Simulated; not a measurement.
# InO2S2, a composed functional: a self-consistent calculation at fixed positions

Program: an electronic-structure code (development build), plane waves with its own PAW datasets. The cell is a known structure type with other elements put in, then strained and with its atoms displaced. It was generated, and needn't be a real material.

## Input

Lengths are in Å, energies in eV and positions fractional. Keys for the starting density, mixing and convergence are left out.

```yaml
crystal:
  lattice:
    - [-0.010099, 3.681616, -0.001297]
    - [3.652833, -0.010099, -0.019424]
    - [1.852096, 1.837811, -5.739349]
  atoms:
    - { symbol: In, position: [0.992625, 0.983527, 0.009613] }
    - { symbol: O, position: [0.268566, 0.697428, 0.464717] }
    - { symbol: O, position: [0.719527, 0.267958, 0.480097] }
    - { symbol: S, position: [0.357749, 0.40563, 0.283965] }
    - { symbol: S, position: [0.640908, 0.645279, 0.664643] }
kpoints:
  mp_grid: { grid: [5, 5, 3], shift: [0.0, 0.5, 0.0] }
magnetization:
  spin_polarized: false
scf:
  occupations: { method: fermi_dirac }
  lower_state_search: "off"
hamiltonian:
  pseudopotentials: { kind: paw }
  xc: { exchange: { rpbe: 0.84, rpw86: 0.16 }, correlation: vwn5 }
basis:
  ecutwfc: 420
```

## Result

- Free energy: -8664.2314 eV per cell, -1732.8463 eV per atom (its zero depends on the PAW datasets)
- Energy extrapolated to zero smearing: -8664.1818 eV per cell
- Valence electrons: 37
- k-points at the start of the run: 38
- Spin: not polarised

Electrons near each atom are the smooth valence density's integral over a sphere (radii in Å: In 1.40, O 0.95, S 1.32). The spheres may overlap, only waves up to 11 Å⁻¹ are summed, and the values aren't ionic charges.

| Atom | Electrons |
|---|---|
| In 1 | 11.32 |
| O 2 | 5.64 |
| O 3 | 5.53 |
| S 4 | 5.52 |
| S 5 | 5.11 |

Long-wave Fourier components of the smooth valence density, as its integral over the cell times exp(-iG·r), in electrons:

| h k l | d, Å | Re | Im |
|---|---|---|---|
| 0 0 1 | 5.729 | -3.38 | -3.09 |
| 1 0 1 | 3.506 | 6.33 | -0.41 |
| 1 0 0 | 3.504 | 3.05 | 0.28 |
| 0 1 1 | 3.491 | 8.48 | 1.03 |
| 0 1 0 | 3.469 | 1.79 | 1.39 |
| 0 0 2 | 2.864 | 11.9 | 0.89 |
| 0 1 2 | 2.654 | 8.61 | -0.46 |
| 1 0 2 | 2.652 | 10.1 | 0.64 |
| 1 0 -1 | 2.650 | 11.9 | -0.08 |
| 0 1 -1 | 2.626 | 11.1 | -0.02 |
| 1 -1 0 | 2.600 | 2.89 | 0.76 |
| 1 1 1 | 2.586 | 2.62 | -1.86 |
| 1 -1 -1 | 2.374 | 11.1 | -1.54 |
| 1 1 2 | 2.364 | 10.5 | 3.27 |

This state isn't known to be the ground state.
